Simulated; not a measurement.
# I2O2Cl2, a composed functional: a self-consistent calculation at fixed positions

Program: an electronic-structure code (development build), plane waves with its own PAW datasets. The cell is strained, with displaced atoms. It was generated, and needn't be a real material.

## Input

Lengths are in Å, energies in eV and positions fractional. Keys for the starting density, mixing and convergence are left out.

```yaml
crystal:
  lattice:
    - [4.068678, 0.031594, 0.043072]
    - [0.027382, 3.503795, 0.023868]
    - [0.085615, 0.054741, 8.151729]
  atoms:
    - { symbol: I, position: [0.117601, 0.491974, 0.109322] }
    - { symbol: I, position: [0.546537, 0.057955, 0.837913] }
    - { symbol: O, position: [0.976752, 0.997119, 0.965733] }
    - { symbol: O, position: [0.471537, 0.464704, 0.01257] }
    - { symbol: Cl, position: [0.057145, 0.973795, 0.335647] }
    - { symbol: Cl, position: [0.517282, 0.47153, 0.693432] }
kpoints:
  mp_grid: { grid: [5, 5, 3], shift: [0.5, 0.5, 0.5] }
magnetization:
  spin_polarized: false
scf:
  occupations: { method: fermi_dirac, width: 0.1223 }
  lower_state_search: "off"
hamiltonian:
  pseudopotentials: { kind: paw }
  xc: { exchange: { rpw86: 0.28, slater: 0.72 }, correlation: pbe }
basis:
  ecutwfc: 420
```

## Result

- Free energy: -17927.0996 eV per cell, -2987.8499 eV per atom (its zero depends on the PAW datasets)
- Energy extrapolated to zero smearing: -17927.0385 eV per cell
- Valence electrons: 60
- k-points at the start of the run: 38
- Spin: not polarised

Electrons near each atom are the smooth valence density's integral over a sphere (radii in Å: I 1.40, O 0.95, Cl 1.28). The spheres may overlap, only waves up to 11 Å⁻¹ are summed, and the values aren't ionic charges.

| Atom | Electrons |
|---|---|
| I 1 | 16.14 |
| I 2 | 16.18 |
| O 3 | 5.68 |
| O 4 | 6.06 |
| Cl 5 | 6.22 |
| Cl 6 | 7.00 |

Long-wave Fourier components of the smooth valence density, as its integral over the cell times exp(-iG·r), in electrons:

| h k l | d, Å | Re | Im |
|---|---|---|---|
| 0 0 1 | 8.150 | 26.0 | 4.55 |
| 0 0 2 | 4.075 | 0.58 | 1.56 |
| 1 0 0 | 4.068 | -2.81 | -6.00 |
| 1 0 1 | 3.670 | -9.64 | -24.7 |
| 1 0 -1 | 3.609 | 9.75 | 17.0 |
| 0 1 0 | 3.503 | -0.40 | -5.55 |
| 0 1 1 | 3.234 | 0.39 | 6.48 |
| 0 1 -1 | 3.203 | -7.45 | -13.1 |
| 1 0 2 | 2.909 | -1.56 | -10.5 |
| 1 0 -2 | 2.849 | 14.0 | 5.67 |
| 0 0 3 | 2.717 | -0.61 | -7.44 |
| 1 1 0 | 2.675 | -0.61 | 13.2 |
| 0 1 2 | 2.674 | -3.60 | 23.8 |
| 0 1 -2 | 2.639 | -6.44 | -22.1 |

This state isn't known to be the ground state.
